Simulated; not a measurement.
# CaCN2, B3LYP: a self-consistent calculation at fixed positions

Program: an electronic-structure code (development build), plane waves with its own PAW datasets. The cell is strained, with displaced atoms. It was generated, and needn't be a real material.

## Input

Lengths are in Å, energies in eV and positions fractional. Keys for the starting density, mixing and convergence are left out.

```yaml
crystal:
  lattice:
    - [0.036096, -1.981412, 3.175951]
    - [1.292273, -1.549947, -3.188022]
    - [4.183683, 1.52187, 3.232006]
  atoms:
    - { symbol: Ca, position: [0.004427, 0.007083, 0.998094] }
    - { symbol: C, position: [0.514276, 0.518827, 0.493598] }
    - { symbol: "N", position: [0.590206, 0.430382, 0.255545] }
    - { symbol: "N", position: [0.404654, 0.582919, 0.755682] }
kpoints:
  mp_grid: { grid: [4, 4, 2], shift: [0, 0, 0] }
magnetization:
  spin_polarized: false
scf:
  occupations: { method: fermi_dirac, width: 0.0168 }
hamiltonian:
  pseudopotentials: { kind: paw }
  xc: b3lyp
basis:
  ecutwfc: 420
```

## Result

The hybrid ran on the mesh above. Its free energy and density were then corrected to a 6×6×4 mesh, by adding the change that a BLYP run showed between the two meshes.

- Free energy: -2849.9376 eV per cell, -712.4844 eV per atom (its zero depends on the PAW datasets)
- Valence electrons: 24
- k-points at the start of the run: 20
- Spin: not polarised

Electrons near each atom are the smooth valence density's integral over a sphere (radii in Å: Ca 1.40, C 1.06, N 1.02). The spheres may overlap, only waves up to 11 Å⁻¹ are summed, and the values aren't ionic charges.

| Atom | Electrons |
|---|---|
| Ca 1 | 8.44 |
| C 2 | 5.06 |
| N 3 | 5.43 |
| N 4 | 5.20 |

Long-wave Fourier components of the smooth valence density, as the integral over the cell of the density times exp(-iG·r), in electrons:

| h k l | d, Å | Re | Im |
|---|---|---|---|
| 0 0 1 | 5.018 | 4.65 | 0.04 |
| 0 1 0 | 3.202 | -2.90 | 0.27 |
| 1 -1 1 | 3.188 | -2.79 | -0.14 |
| 1 0 0 | 3.164 | -2.48 | -0.05 |
| 1 0 1 | 3.004 | 11.6 | -0.25 |
| 0 1 -1 | 3.002 | 10.9 | -0.67 |
| 1 -1 0 | 2.965 | 11.0 | 0.34 |
| 0 0 2 | 2.509 | 0.50 | 0.71 |
| 1 -1 2 | 2.481 | 3.52 | 0.43 |
| 0 1 1 | 2.473 | 3.68 | -0.03 |
| 1 0 -1 | 2.437 | 3.08 | -0.58 |
| 1 0 2 | 2.230 | 7.06 | -0.30 |
| 0 1 -2 | 2.215 | 7.29 | 0.16 |
| 1 -1 -1 | 2.190 | 7.06 | 0.50 |

This state isn't known to be the ground state.
